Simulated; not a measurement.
# FeI2, PBEsol +U: a self-consistent calculation at fixed positions

Program: an electronic-structure code (development build), plane waves with its own PAW datasets. The cell is strained, with displaced atoms. It was generated, and needn't be a real material.

## Input

Lengths are in Å, energies in eV and positions fractional. Keys for the starting density, mixing and convergence are left out.

```yaml
crystal:
  lattice:
    - [2.046031, 3.622784, 0.000301]
    - [-2.014808, 3.604757, 0.038177]
    - [-0.063283, 0.037117, 6.780193]
  atoms:
    - { symbol: Fe, position: [0.992537, 0.004115, 0.995294] }
    - { symbol: I, position: [0.342852, 0.336404, 0.255339] }
    - { symbol: I, position: [0.660626, 0.67715, 0.756542] }
kpoints:
  mp_grid: { grid: [5, 5, 3], shift: [0.5, 0.5, 0.5] }
magnetization:
  spin_polarized: false
scf:
  occupations: { method: fermi_dirac }
  lower_state_search: "off"
hamiltonian:
  pseudopotentials: { kind: paw }
  xc: pbesol
  hubbard:
    projectors: all-electron-ortho-atomic
    sites: [{ species: Fe, l: d, u_eff: 2.99 }]
basis:
  ecutwfc: 420
```

## Result

- Free energy: -19310.5636 eV per cell, -6436.8545 eV per atom (its zero depends on the PAW datasets)
- Energy extrapolated to zero smearing: -19310.5635 eV per cell
- Valence electrons: 50
- k-points at the start of the run: 38
- Spin: not polarised

Electrons near each atom are the smooth valence density's integral over a sphere (radii in Å: Fe 1.40, I 1.40). The spheres may overlap, only waves up to 11 Å⁻¹ are summed, and the values aren't ionic charges.

| Atom | Electrons |
|---|---|
| Fe 1 | 15.02 |
| I 2 | 15.01 |
| I 3 | 15.03 |

Eigenvalues of the Hubbard occupation matrices (for one spin):

- Fe 1 3d: 0.20 0.23 0.99 0.99 0.99

Long-wave Fourier components of the smooth valence density, as its integral over the cell times exp(-iG·r), in electrons:

| h k l | d, Å | Re | Im |
|---|---|---|---|
| 0 0 1 | 6.779 | 14.9 | 0.41 |
| 1 1 0 | 3.614 | 1.37 | 0.86 |
| 1 0 0 | 3.553 | -0.10 | 0.72 |
| 0 1 0 | 3.526 | 1.35 | 0.15 |
| 0 0 2 | 3.389 | -10.1 | 2.39 |
| 1 1 1 | 3.203 | 30.3 | -1.08 |
| 1 1 -1 | 3.174 | -6.93 | 0.21 |
| 1 0 -1 | 3.162 | 29.3 | 0.66 |
| 0 1 1 | 3.156 | -6.78 | 1.53 |
| 1 0 1 | 3.133 | -6.03 | 1.76 |
| 0 1 -1 | 3.101 | 29.7 | -0.75 |
| 1 1 2 | 2.486 | 18.1 | -0.20 |
| 0 1 2 | 2.470 | 17.9 | -0.57 |
| 1 0 -2 | 2.466 | 19.1 | 0.45 |

This state isn't known to be the ground state.
